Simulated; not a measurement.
# PrSb3, a composed functional: a self-consistent calculation at fixed positions

Program: an electronic-structure code (development build), plane waves with its own PAW datasets. The cell is a known structure type with other elements put in, then strained and with its atoms displaced. It was generated, and needn't be a real material.

## Input

Lengths are in Å, energies in eV and positions fractional. Keys for the starting density, mixing and convergence are left out.

```yaml
crystal:
  lattice:
    - [4.636106, 0.012125, -0.015706]
    - [0.012125, 4.655792, 0.002789]
    - [-0.015706, 0.002789, 4.667685]
  atoms:
    - { symbol: Pr, position: [0.989732, 0.066599, 0.944421] }
    - { symbol: Sb, position: [0.991149, 0.60124, 0.519937] }
    - { symbol: Sb, position: [0.621745, 0.020729, 0.509816] }
    - { symbol: Sb, position: [0.593007, 0.491152, 0.931001] }
kpoints:
  mp_grid: { grid: [4, 4, 4], shift: [0.0, 0.5, 0.0] }
magnetization:
  spin_polarized: false
scf:
  occupations: { method: gaussian, width: 0.1061 }
  lower_state_search: standard
hamiltonian:
  pseudopotentials: { kind: paw }
  xc: { exchange: r2scan, correlation: pbesol }
basis:
  ecutwfc: 500
```

## Result

- Free energy: -26481.9858 eV per cell, -6620.4965 eV per atom (its zero depends on the PAW datasets)
- Energy extrapolated to zero smearing: -26481.9694 eV per cell
- Valence electrons: 58
- k-points at the start of the run: 32
- Spin: not polarised

Electrons near each atom are the smooth valence density's integral over a sphere (radii in Å: Pr 1.40, Sb 1.40). The spheres may overlap, only waves up to 11 Å⁻¹ are summed, and the values aren't ionic charges.

| Atom | Electrons |
|---|---|
| Pr 1 | 10.75 |
| Sb 2 | 13.36 |
| Sb 3 | 13.43 |
| Sb 4 | 13.34 |

Long-wave Fourier components of the smooth valence density, as its integral over the cell times exp(-iG·r), in electrons:

| h k l | d, Å | Re | Im |
|---|---|---|---|
| 0 0 1 | 4.668 | -4.38 | 10.2 |
| 0 1 0 | 4.656 | -1.42 | 1.19 |
| 1 0 0 | 4.636 | 2.28 | 15.9 |
| 1 0 -1 | 3.300 | -1.10 | -1.51 |
| 0 1 1 | 3.298 | -4.71 | -9.64 |
| 0 1 -1 | 3.294 | -5.66 | -4.97 |
| 1 1 0 | 3.294 | 0.27 | 5.84 |
| 1 0 1 | 3.278 | -6.82 | -2.11 |
| 1 -1 0 | 3.276 | -2.00 | -3.03 |
| 1 1 -1 | 2.696 | 21.0 | -19.3 |
| 1 -1 -1 | 2.689 | 20.8 | -4.95 |
| 1 1 1 | 2.686 | 23.5 | -12.5 |
| 1 -1 1 | 2.675 | 23.8 | 1.03 |
| 0 0 2 | 2.334 | 20.8 | 5.10 |

This state isn't known to be the ground state.
